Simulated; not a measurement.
# F6Be3, r2SCAN: a self-consistent calculation at fixed positions

Program: an electronic-structure code (development build), plane waves with its own PAW datasets. The cell is strained, with displaced atoms. It was generated, and needn't be a real material.

## Input

Lengths are in Å, energies in eV and positions fractional. Keys for the starting density, mixing and convergence are left out.

```yaml
crystal:
  lattice:
    - [2.399133, 4.170036, 0.061556]
    - [-2.477833, 4.215473, 0.140754]
    - [-0.086693, 0.127858, 5.098314]
  atoms:
    - { symbol: F, position: [0.427432, 0.873692, 0.219308] }
    - { symbol: F, position: [0.729198, 0.429087, 0.533835] }
    - { symbol: F, position: [0.877782, 0.712779, 0.90635] }
    - { symbol: F, position: [0.278926, 0.122074, 0.788448] }
    - { symbol: F, position: [0.137609, 0.57675, 0.436289] }
    - { symbol: F, position: [0.595957, 0.27445, 0.115291] }
    - { symbol: Be, position: [0.428458, 0.567582, 0.321873] }
    - { symbol: Be, position: [0.004219, 0.462022, 0.655448] }
    - { symbol: Be, position: [0.533315, 0.012359, 0.991734] }
kpoints:
  mp_grid: { grid: [4, 4, 4], shift: [0.5, 0.5, 0.0] }
magnetization:
  spin_polarized: false
scf:
  occupations: { method: fermi_dirac }
  lower_state_search: "off"
hamiltonian:
  pseudopotentials: { kind: paw }
  xc: r2scan
basis:
  ecutwfc: 500
```

## Result

- Free energy: -5151.9089 eV per cell, -572.4343 eV per atom (its zero depends on the PAW datasets)
- Energy extrapolated to zero smearing: -5151.9089 eV per cell
- Valence electrons: 48
- k-points at the start of the run: 32
- Spin: not polarised

Electrons near each atom are the smooth valence density's integral over a sphere (radii in Å: F 0.96, Be 1.31). The spheres may overlap, only waves up to 11 Å⁻¹ are summed, and the values aren't ionic charges.

| Atom | Electrons |
|---|---|
| F 1 | 6.87 |
| F 2 | 6.83 |
| F 3 | 6.79 |
| F 4 | 6.85 |
| F 5 | 6.89 |
| F 6 | 6.81 |
| Be 7 | 5.07 |
| Be 8 | 4.95 |
| Be 9 | 5.56 |

Long-wave Fourier components of the smooth valence density, as its integral over the cell times exp(-iG·r), in electrons:

| h k l | d, Å | Re | Im |
|---|---|---|---|
| 0 0 1 | 5.092 | 0.80 | -1.96 |
| 0 1 0 | 4.245 | -5.41 | 0.28 |
| 1 1 0 | 4.188 | -6.76 | -0.76 |
| 1 0 0 | 4.181 | -4.86 | 0.30 |
| 0 1 1 | 3.349 | 13.8 | 0.97 |
| 1 1 1 | 3.315 | -2.67 | -4.19 |
| 1 0 -1 | 3.237 | -4.46 | -6.07 |
| 1 0 1 | 3.226 | -4.72 | 11.1 |
| 0 1 -1 | 3.179 | 7.78 | -0.67 |
| 1 1 -1 | 3.160 | -6.95 | 11.1 |
| 0 0 2 | 2.546 | 1.53 | 1.61 |
| 1 2 0 | 2.441 | -6.72 | -13.9 |
| 1 -1 0 | 2.437 | -7.75 | -13.5 |
| 2 1 0 | 2.405 | -5.62 | 13.9 |

This state isn't known to be the ground state.
